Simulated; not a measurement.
# KTe, PBE: a self-consistent calculation at fixed positions

Program: an electronic-structure code (development build), plane waves with its own PAW datasets. The cell is a known structure type with other elements put in, then strained and with its atoms displaced. It was generated, and needn't be a real material.

## Input

Lengths are in Å, energies in eV and positions fractional. Keys for the starting density, mixing and convergence are left out.

```yaml
crystal:
  lattice:
    - [0.077499, 3.343834, 3.272455]
    - [3.392154, -0.022292, 3.372246]
    - [3.359176, 3.410647, 0.010686]
  atoms:
    - { symbol: K, position: [0.01223, 0.973727, 0.999764] }
    - { symbol: Te, position: [0.497173, 0.484987, 0.505001] }
kpoints:
  mp_grid: { grid: [5, 5, 5], shift: [0.0, 0.0, 0.5] }
magnetization:
  spin_polarized: false
scf:
  occupations: { method: fermi_dirac }
  lower_state_search: "off"
hamiltonian:
  pseudopotentials: { kind: paw }
  xc: pbe
basis:
  ecutwfc: 420
```

## Result

- Free energy: -8518.4719 eV per cell, -4259.2359 eV per atom (its zero depends on the PAW datasets)
- Energy extrapolated to zero smearing: -8518.4054 eV per cell
- Valence electrons: 25
- k-points at the start of the run: 63
- Spin: not polarised

Electrons near each atom are the smooth valence density's integral over a sphere (radii in Å: K 1.40, Te 1.40). The spheres may overlap, only waves up to 11 Å⁻¹ are summed, and the values aren't ionic charges.

| Atom | Electrons |
|---|---|
| K 1 | 7.89 |
| Te 2 | 14.05 |

Long-wave Fourier components of the smooth valence density, as its integral over the cell times exp(-iG·r), in electrons:

| h k l | d, Å | Re | Im |
|---|---|---|---|
| 0 1 0 | 3.925 | -5.33 | -0.07 |
| 1 1 1 | 3.890 | -5.26 | -0.37 |
| 0 0 1 | 3.872 | -5.26 | 0.37 |
| 1 0 0 | 3.770 | -5.20 | -0.66 |
| 1 0 1 | 3.387 | 15.9 | -0.56 |
| 0 1 1 | 3.335 | 15.6 | 1.55 |
| 1 1 0 | 3.315 | 15.6 | 1.62 |
| 0 1 -1 | 2.402 | 11.3 | 1.58 |
| 1 1 2 | 2.393 | 11.4 | 0.72 |
| 1 2 1 | 2.392 | 11.1 | 2.28 |
| 1 -1 0 | 2.360 | 11.1 | -1.49 |
| 2 1 1 | 2.338 | 11.0 | 0.76 |
| 1 0 -1 | 2.313 | 10.9 | 0.06 |
| 1 0 2 | 2.052 | -3.05 | 0.05 |

This state isn't known to be the ground state.
